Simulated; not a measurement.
# Bi2Al2S, r2SCAN: a self-consistent calculation at fixed positions

Program: an electronic-structure code (development build), plane waves with its own PAW datasets. The cell is a known structure type with other elements put in, at an estimated volume. It was generated, and needn't be a real material.

## Input

Lengths are in Å, energies in eV and positions fractional. Keys for the starting density, mixing and convergence are left out.

```yaml
crystal:
  lattice:
    - [3.931457, 0.0, 0.0]
    - [-1.965728, 3.404746, 0.0]
    - [-1.965728, 1.134915, 9.181228]
  atoms:
    - { symbol: Bi, position: [0.10902, 0.89098, 0.32706] }
    - { symbol: Bi, position: [0.89098, 0.10902, 0.67294] }
    - { symbol: Al, position: [0.71648, 0.28352, 0.14944] }
    - { symbol: Al, position: [0.28352, 0.71648, 0.85056] }
    - { symbol: S, position: [0.5, 0.5, 0.5] }
kpoints:
  mp_grid: { grid: [5, 5, 2], shift: [0.5, 0.5, 0.5] }
magnetization:
  spin_polarized: false
scf:
  occupations: { method: fermi_dirac }
  lower_state_search: "off"
hamiltonian:
  pseudopotentials: { kind: paw }
  xc: r2scan
basis:
  ecutwfc: 500
```

## Result

- Free energy: -26805.7973 eV per cell, -5361.1595 eV per atom (its zero depends on the PAW datasets)
- Energy extrapolated to zero smearing: -26805.7509 eV per cell
- Valence electrons: 42
- k-points at the start of the run: 15
- Spin: not polarised

Electrons near each atom are the smooth valence density's integral over a sphere (radii in Å: Bi 1.40, Al 1.40, S 1.32). The spheres may overlap, only waves up to 11 Å⁻¹ are summed, and the values aren't ionic charges.

| Atom | Electrons |
|---|---|
| Bi 1 | 12.96 |
| Bi 2 | 12.96 |
| Al 3 | 1.84 |
| Al 4 | 1.84 |
| S 5 | 5.36 |

Long-wave Fourier components of the smooth valence density, as its integral over the cell times exp(-iG·r), in electrons:

| h k l | d, Å | Re | Im |
|---|---|---|---|
| 0 0 1 | 9.181 | -15.4 | 0.00 |
| 0 0 2 | 4.591 | -9.28 | 0.00 |
| 0 1 0 | 3.379 | 10.3 | 0.00 |
| 1 0 0 | 3.379 | 10.3 | 0.00 |
| 1 -1 -1 | 3.379 | 10.4 | 0.00 |
| 0 1 1 | 3.305 | 5.30 | 0.00 |
| 1 0 -1 | 3.305 | 5.30 | 0.00 |
| 1 -1 0 | 3.305 | 5.32 | 0.00 |
| 0 0 3 | 3.060 | 12.4 | 0.00 |
| 0 1 -1 | 3.052 | -11.4 | 0.00 |
| 1 0 1 | 3.052 | -11.4 | 0.00 |
| 1 -1 -2 | 3.052 | -11.4 | 0.00 |
| 0 1 2 | 2.896 | -17.6 | 0.00 |
| 1 0 -2 | 2.896 | -17.6 | 0.00 |

This state isn't known to be the ground state.
